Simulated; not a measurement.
# LiSC4N4, a composed functional: a self-consistent calculation at fixed positions

Program: an electronic-structure code (development build), plane waves with its own PAW datasets. The cell is a known structure type with other elements put in, then strained and with its atoms displaced. It was generated, and needn't be a real material.

## Input

Lengths are in Å, energies in eV and positions fractional. Keys for the starting density, mixing and convergence are left out.

```yaml
crystal:
  lattice:
    - [5.8795, -0.058252, 0.066303]
    - [-0.058252, 5.804547, 0.137449]
    - [0.066303, 0.137449, 6.018128]
  atoms:
    - { symbol: Li, position: [0.499106, 0.493729, 0.506798] }
    - { symbol: S, position: [0.005512, 0.992688, 0.005533] }
    - { symbol: C, position: [0.828877, 0.170521, 0.163032] }
    - { symbol: C, position: [0.167042, 0.161139, 0.831216] }
    - { symbol: C, position: [0.165928, 0.827762, 0.161197] }
    - { symbol: C, position: [0.828075, 0.828129, 0.840014] }
    - { symbol: "N", position: [0.709016, 0.284397, 0.287633] }
    - { symbol: "N", position: [0.27983, 0.297121, 0.706444] }
    - { symbol: "N", position: [0.293947, 0.711039, 0.285879] }
    - { symbol: "N", position: [0.71744, 0.713997, 0.711929] }
kpoints:
  mp_grid: { grid: [3, 3, 3], shift: [0.0, 0.5, 0.0] }
magnetization:
  spin_polarized: false
scf:
  occupations: { method: gaussian, width: 0.163 }
  lower_state_search: "off"
hamiltonian:
  pseudopotentials: { kind: paw }
  xc: { exchange: r2scan, correlation: pbe }
basis:
  ecutwfc: 500
```

## Result

- Free energy: -3644.7680 eV per cell, -364.4768 eV per atom (its zero depends on the PAW datasets)
- Energy extrapolated to zero smearing: -3644.7119 eV per cell
- Valence electrons: 45
- k-points at the start of the run: 14
- Spin: not polarised

Electrons near each atom are the smooth valence density's integral over a sphere (radii in Å: Li 1.40, S 1.32, C 1.06, N 1.02). The spheres may overlap, only waves up to 11 Å⁻¹ are summed, and the values aren't ionic charges.

| Atom | Electrons |
|---|---|
| Li 1 | 2.79 |
| S 2 | 6.87 |
| C 3 | 4.51 |
| C 4 | 4.61 |
| C 5 | 4.59 |
| C 6 | 4.55 |
| N 7 | 5.06 |
| N 8 | 5.10 |
| N 9 | 5.04 |
| N 10 | 5.08 |

Long-wave Fourier components of the smooth valence density, as its integral over the cell times exp(-iG·r), in electrons:

| h k l | d, Å | Re | Im |
|---|---|---|---|
| 0 0 1 | 6.012 | 4.79 | -0.14 |
| 1 0 0 | 5.878 | 4.50 | -0.28 |
| 0 1 0 | 5.799 | 4.21 | 0.35 |
| 0 1 1 | 4.275 | 9.62 | 0.33 |
| 1 0 1 | 4.252 | 9.78 | 0.40 |
| 1 -1 0 | 4.171 | 9.40 | -0.04 |
| 1 0 -1 | 4.155 | 9.48 | -0.26 |
| 1 1 0 | 4.086 | 9.33 | 0.31 |
| 0 1 -1 | 4.079 | 9.69 | 0.92 |
| 1 1 1 | 3.459 | 2.52 | -20.3 |
| 1 -1 -1 | 3.455 | 1.90 | -20.5 |
| 1 -1 1 | 3.400 | 1.75 | 19.5 |
| 1 1 -1 | 3.305 | 2.15 | 19.5 |
| 0 0 2 | 3.006 | -11.5 | -0.75 |

This state isn't known to be the ground state.
